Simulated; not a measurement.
# H4Se4Sc4, a composed functional: a self-consistent calculation at fixed positions

Program: an electronic-structure code (development build), plane waves with its own PAW datasets. The cell is disordered. It was generated, and needn't be a real material.

## Input

Lengths are in Å, energies in eV and positions fractional. Keys for the starting density, mixing and convergence are left out.

```yaml
crystal:
  lattice:
    - [6.685679, -0.355841, -0.201509]
    - [-0.822919, 5.701188, -0.68163]
    - [-1.054302, 1.308967, 7.527341]
  atoms:
    - { symbol: H, position: [0.049313, 0.874844, 0.39724] }
    - { symbol: H, position: [0.027192, 0.565508, 0.119583] }
    - { symbol: H, position: [0.07397, 0.572088, 0.333808] }
    - { symbol: H, position: [0.525581, 0.355041, 0.473275] }
    - { symbol: Se, position: [0.270874, 0.507274, 0.968121] }
    - { symbol: Se, position: [0.512022, 0.658098, 0.635571] }
    - { symbol: Se, position: [0.920335, 0.201071, 0.264084] }
    - { symbol: Se, position: [0.94705, 0.935218, 0.921891] }
    - { symbol: Sc, position: [0.701267, 0.656893, 0.22397] }
    - { symbol: Sc, position: [0.354869, 0.057689, 0.228449] }
    - { symbol: Sc, position: [0.903697, 0.408275, 0.640501] }
    - { symbol: Sc, position: [0.333571, 0.108746, 0.713178] }
kpoints:
  mp_grid: { grid: [3, 3, 3], shift: [0.5, 0.0, 0.0] }
magnetization:
  spin_polarized: false
scf:
  occupations: { method: fermi_dirac, width: 0.0545 }
  lower_state_search: "off"
hamiltonian:
  pseudopotentials: { kind: paw }
  xc: { exchange: { rpbe: 0.13, slater: 0.87 }, correlation: lyp }
basis:
  ecutwfc: 420
```

## Result

- Free energy: -29813.6276 eV per cell, -2484.4690 eV per atom (its zero depends on the PAW datasets)
- Energy extrapolated to zero smearing: -29813.5601 eV per cell
- Valence electrons: 112
- k-points at the start of the run: 14
- Spin: not polarised

Electrons near each atom are the smooth valence density's integral over a sphere (radii in Å: H 0.66, Se 1.40, Sc 1.40). The spheres may overlap, only waves up to 11 Å⁻¹ are summed, and the values aren't ionic charges.

| Atom | Electrons |
|---|---|
| H 1 | 0.49 |
| H 2 | 0.46 |
| H 3 | 0.47 |
| H 4 | 0.52 |
| Se 5 | 14.75 |
| Se 6 | 14.72 |
| Se 7 | 14.73 |
| Se 8 | 14.73 |
| Sc 9 | 9.19 |
| Sc 10 | 9.15 |
| Sc 11 | 9.15 |
| Sc 12 | 9.16 |

Long-wave Fourier components of the smooth valence density, as its integral over the cell times exp(-iG·r), in electrons:

| h k l | d, Å | Re | Im |
|---|---|---|---|
| 0 0 1 | 7.588 | 9.67 | 1.96 |
| 1 0 0 | 6.486 | 6.27 | -3.52 |
| 0 1 0 | 5.690 | -3.21 | -0.90 |
| 1 0 -1 | 5.388 | 2.92 | -2.47 |
| 1 -1 0 | 4.722 | 18.1 | 16.2 |
| 0 1 1 | 4.641 | -5.42 | -3.73 |
| 1 0 1 | 4.572 | 23.5 | -20.2 |
| 0 1 -1 | 4.468 | 15.9 | 11.6 |
| 1 -1 -1 | 4.316 | 12.2 | -0.09 |
| 1 1 0 | 3.938 | 5.81 | -16.3 |
| 0 0 2 | 3.794 | -16.8 | -8.75 |
| 1 -1 1 | 3.760 | 11.8 | 11.0 |
| 1 1 -1 | 3.604 | 12.8 | 26.6 |
| 1 0 -2 | 3.539 | 0.06 | -31.2 |

This state isn't known to be the ground state.
